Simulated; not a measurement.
# C2SnSH4, r2SCAN: a self-consistent calculation at fixed positions

Program: an electronic-structure code (development build), plane waves with its own PAW datasets. The system is an isolated atom, molecule or cluster in a periodic box.

## Input

Lengths are in Å, energies in eV and positions fractional. Keys for the starting density, mixing and convergence are left out.

```yaml
crystal:
  lattice:
    - [14.502921, 0.0, 0.0]
    - [0.0, 13.165403, 0.0]
    - [0.0, 0.0, 12.238295]
  atoms:
    - { symbol: C, position: [0.457589561, 0.592896179, 0.543730075] }
    - { symbol: Sn, position: [0.592111759, 0.557842831, 0.479654076] }
    - { symbol: S, position: [0.594433831, 0.391392025, 0.404035992] }
    - { symbol: C, position: [0.390056468, 0.610854044, 0.584468744] }
    - { symbol: H, position: [0.615687791, 0.642548936, 0.384529646] }
    - { symbol: H, position: [0.67551451, 0.567688977, 0.570318268] }
    - { symbol: H, position: [0.501264453, 0.357451064, 0.414742139] }
    - { symbol: H, position: [0.32448549, 0.630742535, 0.615470354] }
kpoints:
  mp_grid: { grid: [1, 1, 1], shift: [0.0, 0.0, 0.0] }
magnetization:
  spin_polarized: false
scf:
  occupations: { method: fixed }
  lower_state_search: "off"
hamiltonian:
  pseudopotentials: { kind: paw }
  xc: r2scan
basis:
  ecutwfc: 500
```

## Result

- Free energy: -7507.7384 eV per cell, -938.4673 eV per atom (its zero depends on the PAW datasets)
- Valence electrons: 32
- k-points at the start of the run: 1
- Spin: not polarised

Electrons near each atom are the smooth valence density's integral over a sphere (radii in Å: C 1.06, Sn 1.40, S 1.32, H 0.66). The spheres may overlap, only waves up to 11 Å⁻¹ are summed, and the values aren't ionic charges.

| Atom | Electrons |
|---|---|
| C 1 | 4.57 |
| Sn 2 | 12.58 |
| S 3 | 5.43 |
| C 4 | 4.75 |
| H 5 | 0.70 |
| H 6 | 0.69 |
| H 7 | 0.67 |
| H 8 | 0.88 |

Long-wave Fourier components of the smooth valence density, as its integral over the cell times exp(-iG·r), in electrons:

| h k l | d, Å | Re | Im |
|---|---|---|---|
| 1 0 0 | 14.503 | -25.6 | 7.84 |
| 0 1 0 | 13.165 | -26.1 | 6.86 |
| 0 0 1 | 12.238 | -28.2 | -2.05 |
| 1 1 0 | 9.748 | 22.3 | -12.2 |
| 1 -1 0 | 9.748 | 19.5 | -1.76 |
| 1 0 1 | 9.353 | 27.4 | -5.19 |
| 1 0 -1 | 9.353 | 17.9 | -9.16 |
| 0 1 1 | 8.964 | 19.6 | -5.03 |
| 0 1 -1 | 8.964 | 26.8 | -8.12 |
| 1 1 1 | 7.625 | -20.2 | 10.7 |
| 1 1 -1 | 7.625 | -18.7 | 12.4 |
| 1 -1 1 | 7.625 | -24.3 | -0.81 |
| 1 -1 -1 | 7.625 | -11.5 | 3.52 |
| 2 0 0 | 7.252 | 10.8 | -11.7 |

This state isn't known to be the ground state.
